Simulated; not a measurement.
# As2Hg2Sr2, a composed functional: a self-consistent calculation at fixed positions

Program: an electronic-structure code (development build), plane waves with its own PAW datasets. The cell is a known structure type with other elements put in, then strained and with its atoms displaced. It was generated, and needn't be a real material.

## Input

Lengths are in Å, energies in eV and positions fractional. Keys for the starting density, mixing and convergence are left out.

```yaml
crystal:
  lattice:
    - [2.214881, 3.866773, -0.07434]
    - [-2.304859, 3.918721, -0.01205]
    - [-0.137905, -0.110426, 9.583908]
  atoms:
    - { symbol: As, position: [0.29634, 0.356582, 0.252718] }
    - { symbol: As, position: [0.636355, 0.666166, 0.74713] }
    - { symbol: Hg, position: [0.342213, 0.332124, 0.748704] }
    - { symbol: Hg, position: [0.661552, 0.680373, 0.252135] }
    - { symbol: Sr, position: [0.009462, 0.987941, 0.999351] }
    - { symbol: Sr, position: [0.012136, 0.000777, 0.50682] }
kpoints:
  mp_grid: { grid: [5, 5, 2], shift: [0.0, 0.0, 0.0] }
magnetization:
  spin_polarized: false
scf:
  occupations: { method: methfessel_paxton, width: 0.0518 }
  lower_state_search: "off"
hamiltonian:
  pseudopotentials: { kind: paw }
  xc: { exchange: { b88: 0.79, rpw86: 0.21 }, correlation: pbe }
basis:
  ecutwfc: 420
```

## Result

- Free energy: -44597.9650 eV per cell, -7432.9942 eV per atom (its zero depends on the PAW datasets)
- Energy extrapolated to zero smearing: -44597.9649 eV per cell
- Valence electrons: 90
- k-points at the start of the run: 26
- Spin: not polarised

Electrons near each atom are the smooth valence density's integral over a sphere (radii in Å: As 1.40, Hg 1.40, Sr 1.40). The spheres may overlap, only waves up to 11 Å⁻¹ are summed, and the values aren't ionic charges.

| Atom | Electrons |
|---|---|
| As 1 | 14.11 |
| As 2 | 14.13 |
| Hg 3 | 18.77 |
| Hg 4 | 18.76 |
| Sr 5 | 7.99 |
| Sr 6 | 8.00 |

Long-wave Fourier components of the smooth valence density, as its integral over the cell times exp(-iG·r), in electrons:

| h k l | d, Å | Re | Im |
|---|---|---|---|
| 0 0 1 | 9.579 | -0.91 | 0.43 |
| 0 0 2 | 4.790 | -44.1 | -0.40 |
| 0 1 0 | 3.947 | -15.0 | 1.92 |
| 1 1 0 | 3.891 | -13.6 | -1.10 |
| 1 0 0 | 3.868 | -15.2 | -3.00 |
| 0 1 1 | 3.667 | 7.28 | 0.96 |
| 1 1 -1 | 3.635 | 5.17 | -3.69 |
| 0 1 -1 | 3.633 | -6.52 | -0.24 |
| 1 0 -1 | 3.632 | -4.51 | 4.23 |
| 1 1 1 | 3.576 | -4.39 | 4.93 |
| 1 0 1 | 3.542 | 5.09 | -4.07 |
| 0 0 3 | 3.193 | 1.98 | 0.71 |
| 0 1 2 | 3.066 | 32.6 | -1.39 |
| 1 0 -2 | 3.063 | 32.5 | 1.54 |

This state isn't known to be the ground state.
